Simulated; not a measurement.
# Y2O2Ir, r2SCAN: a self-consistent calculation at fixed positions

Program: an electronic-structure code (development build), plane waves with its own PAW datasets. The cell is a known structure type with other elements put in, at an estimated volume. It was generated, and needn't be a real material.

## Input

Lengths are in Å, energies in eV and positions fractional. Keys for the starting density, mixing and convergence are left out.

```yaml
crystal:
  lattice:
    - [0.0, 3.295524, 0.0]
    - [4.844495, 0.0, 0.0]
    - [2.422247, 1.647762, -5.065323]
  atoms:
    - { symbol: "Y", position: [0.32, 0.32, 0.36] }
    - { symbol: "Y", position: [0.68, 0.68, 0.64] }
    - { symbol: O, position: [0.36, 0.86, 0.28] }
    - { symbol: O, position: [0.64, 0.14, 0.72] }
    - { symbol: Ir, position: [0.0, 0.0, 0.0] }
kpoints:
  mp_grid: { grid: [6, 4, 4], shift: [0.5, 0.0, 0.0] }
magnetization:
  spin_polarized: false
scf:
  occupations: { method: fermi_dirac, width: 0.0297 }
  lower_state_search: "off"
hamiltonian:
  pseudopotentials: { kind: paw }
  xc: r2scan
basis:
  ecutwfc: 500
```

## Result

- Free energy: -20807.0129 eV per cell, -4161.4026 eV per atom (its zero depends on the PAW datasets)
- Energy extrapolated to zero smearing: -20807.0073 eV per cell
- Valence electrons: 51
- k-points at the start of the run: 30
- Spin: not polarised

Electrons near each atom are the smooth valence density's integral over a sphere (radii in Å: Y 1.40, O 0.95, Ir 1.40). The spheres may overlap, only waves up to 11 Å⁻¹ are summed, and the values aren't ionic charges.

| Atom | Electrons |
|---|---|
| Y 1 | 8.96 |
| Y 2 | 8.96 |
| O 3 | 5.69 |
| O 4 | 5.69 |
| Ir 5 | 15.84 |

Long-wave Fourier components of the smooth valence density, as its integral over the cell times exp(-iG·r), in electrons:

| h k l | d, Å | Re | Im |
|---|---|---|---|
| 0 0 1 | 5.065 | 1.68 | 0.00 |
| 0 1 1 | 4.370 | 13.2 | 0.00 |
| 0 1 0 | 4.370 | 13.2 | 0.00 |
| 1 0 0 | 3.134 | 0.24 | 0.00 |
| 1 0 1 | 3.134 | 0.24 | 0.00 |
| 0 1 2 | 2.770 | 11.0 | 0.00 |
| 0 1 -1 | 2.770 | 11.0 | 0.00 |
| 1 1 1 | 2.725 | 9.84 | 0.00 |
| 1 -1 0 | 2.725 | 9.84 | 0.00 |
| 0 0 2 | 2.533 | -0.65 | 0.00 |
| 0 2 1 | 2.422 | 22.9 | 0.00 |
| 1 1 0 | 2.400 | 4.08 | 0.00 |
| 1 1 2 | 2.400 | 4.08 | 0.00 |
| 1 -1 -1 | 2.400 | 4.08 | 0.00 |

This state isn't known to be the ground state.
